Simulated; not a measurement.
# Nd2CoO4, PBE: a self-consistent calculation at fixed positions

Program: an electronic-structure code (development build), plane waves with its own PAW datasets. The cell is a known structure type with other elements put in, then strained and with its atoms displaced. It was generated, and needn't be a real material.

## Input

Lengths are in Å, energies in eV and positions fractional. Keys for the starting density, mixing and convergence are left out.

```yaml
crystal:
  lattice:
    - [0.075256, 3.97705, -0.059164]
    - [3.827548, 0.075256, -0.030145]
    - [1.99917, 2.119903, -6.289942]
  atoms:
    - { symbol: Nd, position: [0.379697, 0.349105, 0.286916] }
    - { symbol: Nd, position: [0.64892, 0.649297, 0.703503] }
    - { symbol: Co, position: [0.999471, 0.968531, 0.00282] }
    - { symbol: O, position: [0.492999, 0.014494, 0.994707] }
    - { symbol: O, position: [0.97584, 0.501582, 0.012814] }
    - { symbol: O, position: [0.204543, 0.157647, 0.62022] }
    - { symbol: O, position: [0.791628, 0.772054, 0.377946] }
kpoints:
  mp_grid: { grid: [5, 5, 3], shift: [0.5, 0.0, 0.0] }
magnetization:
  spin_polarized: false
scf:
  occupations: { method: fermi_dirac }
  lower_state_search: "off"
hamiltonian:
  pseudopotentials: { kind: paw }
  xc: pbe
basis:
  ecutwfc: 420
```

## Result

- Free energy: -22061.2960 eV per cell, -3151.6137 eV per atom (its zero depends on the PAW datasets)
- Energy extrapolated to zero smearing: -22060.7381 eV per cell
- Valence electrons: 69
- k-points at the start of the run: 38
- Spin: not polarised

Electrons near each atom are the smooth valence density's integral over a sphere (radii in Å: Nd 1.40, Co 1.39, O 0.95). The spheres may overlap, only waves up to 11 Å⁻¹ are summed, and the values aren't ionic charges.

| Atom | Electrons |
|---|---|
| Nd 1 | 11.64 |
| Nd 2 | 11.63 |
| Co 3 | 17.25 |
| O 4 | 5.64 |
| O 5 | 5.71 |
| O 6 | 5.63 |
| O 7 | 5.65 |

Long-wave Fourier components of the smooth valence density, as its integral over the cell times exp(-iG·r), in electrons:

| h k l | d, Å | Re | Im |
|---|---|---|---|
| 0 0 1 | 6.243 | 12.9 | -0.77 |
| 1 0 1 | 3.819 | 9.33 | 0.42 |
| 1 0 0 | 3.755 | 5.42 | 1.62 |
| 0 1 1 | 3.672 | 6.99 | 3.15 |
| 0 1 0 | 3.642 | 7.24 | 2.99 |
| 0 0 2 | 3.121 | 10.5 | -1.61 |
| 1 0 2 | 2.917 | 16.0 | -1.49 |
| 0 1 2 | 2.837 | 15.5 | 1.50 |
| 1 0 -1 | 2.833 | 15.4 | -0.14 |
| 1 1 1 | 2.810 | 23.8 | 3.38 |
| 0 1 -1 | 2.796 | 15.4 | -0.20 |
| 1 -1 0 | 2.705 | 23.0 | -6.37 |
| 1 1 2 | 2.593 | -4.86 | 0.76 |
| 1 1 0 | 2.533 | -5.15 | 0.61 |

This state isn't known to be the ground state.
